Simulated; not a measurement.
# La8Pd16, a composed functional: a self-consistent calculation at fixed positions

Program: an electronic-structure code (development build), plane waves with its own PAW datasets. The cell is strained, with displaced atoms. It was generated, and needn't be a real material.

## Input

Lengths are in Å, energies in eV and positions fractional. Keys for the starting density, mixing and convergence are left out.

```yaml
crystal:
  lattice:
    - [3.942971, 8.411775, -0.210463]
    - [8.174143, -0.1441, -0.07514]
    - [0.016376, 4.445375, -9.772734]
  atoms:
    - { symbol: La, position: [0.01262, 0.993898, 0.008803] }
    - { symbol: La, position: [0.997745, 0.503348, 0.991562] }
    - { symbol: La, position: [0.506478, 0.992065, 0.506954] }
    - { symbol: La, position: [0.486588, 0.247728, 0.01057] }
    - { symbol: La, position: [0.490925, 0.50651, 0.517665] }
    - { symbol: La, position: [0.486637, 0.753338, 0.018216] }
    - { symbol: La, position: [0.000422, 0.243199, 0.50376] }
    - { symbol: La, position: [0.040168, 0.72167, 0.479447] }
    - { symbol: Pd, position: [0.357718, 0.068304, 0.251776] }
    - { symbol: Pd, position: [0.351947, 0.572913, 0.264803] }
    - { symbol: Pd, position: [0.900049, 0.065354, 0.739698] }
    - { symbol: Pd, position: [0.86646, 0.293348, 0.246637] }
    - { symbol: Pd, position: [0.880308, 0.561376, 0.743172] }
    - { symbol: Pd, position: [0.889225, 0.799948, 0.24013] }
    - { symbol: Pd, position: [0.404815, 0.29781, 0.737332] }
    - { symbol: Pd, position: [0.401524, 0.796144, 0.735586] }
    - { symbol: Pd, position: [0.615557, 0.195351, 0.254626] }
    - { symbol: Pd, position: [0.642712, 0.663624, 0.223095] }
    - { symbol: Pd, position: [0.139053, 0.185343, 0.754063] }
    - { symbol: Pd, position: [0.127867, 0.418803, 0.237666] }
    - { symbol: Pd, position: [0.136598, 0.680282, 0.761758] }
    - { symbol: Pd, position: [0.123852, 0.943609, 0.23153] }
    - { symbol: Pd, position: [0.629503, 0.420202, 0.749511] }
    - { symbol: Pd, position: [0.626223, 0.943374, 0.739879] }
kpoints:
  mp_grid: { grid: [3, 3, 2], shift: [0.0, 0.5, 0.5] }
magnetization:
  spin_polarized: false
scf:
  occupations: { method: fermi_dirac }
  lower_state_search: "off"
hamiltonian:
  pseudopotentials: { kind: paw }
  xc: { exchange: r2scan, correlation: pbesol }
basis:
  ecutwfc: 500
```

## Result

- Free energy: -162111.4716 eV per cell, -6754.6447 eV per atom (its zero depends on the PAW datasets)
- Energy extrapolated to zero smearing: -162111.2103 eV per cell
- Valence electrons: 376
- k-points at the start of the run: 9
- Spin: not polarised

Electrons near each atom are the smooth valence density's integral over a sphere (radii in Å: La 1.40, Pd 1.40). The spheres may overlap, only waves up to 11 Å⁻¹ are summed, and the values aren't ionic charges.

| Atom | Electrons |
|---|---|
| La 1 | 8.14 |
| La 2 | 8.13 |
| La 3 | 8.11 |
| La 4 | 8.11 |
| La 5 | 8.15 |
| La 6 | 8.13 |
| La 7 | 8.12 |
| La 8 | 8.16 |
| Pd 9 | 17.21 |
| Pd 10 | 17.26 |
| Pd 11 | 17.14 |
| Pd 12 | 17.21 |
| Pd 13 | 17.14 |
| Pd 14 | 17.17 |
| Pd 15 | 17.25 |
| Pd 16 | 17.22 |
| Pd 17 | 17.16 |
| Pd 18 | 17.17 |
| Pd 19 | 17.18 |
| Pd 20 | 17.20 |
| Pd 21 | 17.20 |
| Pd 22 | 17.27 |
| Pd 23 | 17.20 |
| Pd 24 | 17.16 |

Long-wave Fourier components of the smooth valence density, as its integral over the cell times exp(-iG·r), in electrons:

| h k l | d, Å | Re | Im |
|---|---|---|---|
| 0 0 1 | 9.679 | 1.19 | -1.02 |
| 1 0 1 | 7.885 | 2.03 | -7.49 |
| 1 0 0 | 7.646 | 0.67 | -6.71 |
| 0 1 0 | 7.327 | -1.75 | -5.11 |
| 1 1 0 | 7.090 | 4.28 | -0.90 |
| 0 1 -1 | 6.462 | -0.42 | 3.42 |
| 1 1 1 | 6.425 | -2.16 | -4.69 |
| 0 1 1 | 5.371 | 0.67 | 2.88 |
| 1 0 2 | 5.240 | 5.30 | 4.38 |
| 1 1 -1 | 5.206 | -2.62 | -1.69 |
| 1 0 -1 | 5.033 | 9.44 | 7.85 |
| 0 0 2 | 4.839 | -186 | -20.3 |
| 1 -1 1 | 4.704 | 0.68 | -9.18 |
| 2 1 1 | 4.564 | 6.34 | 1.49 |

This state isn't known to be the ground state.
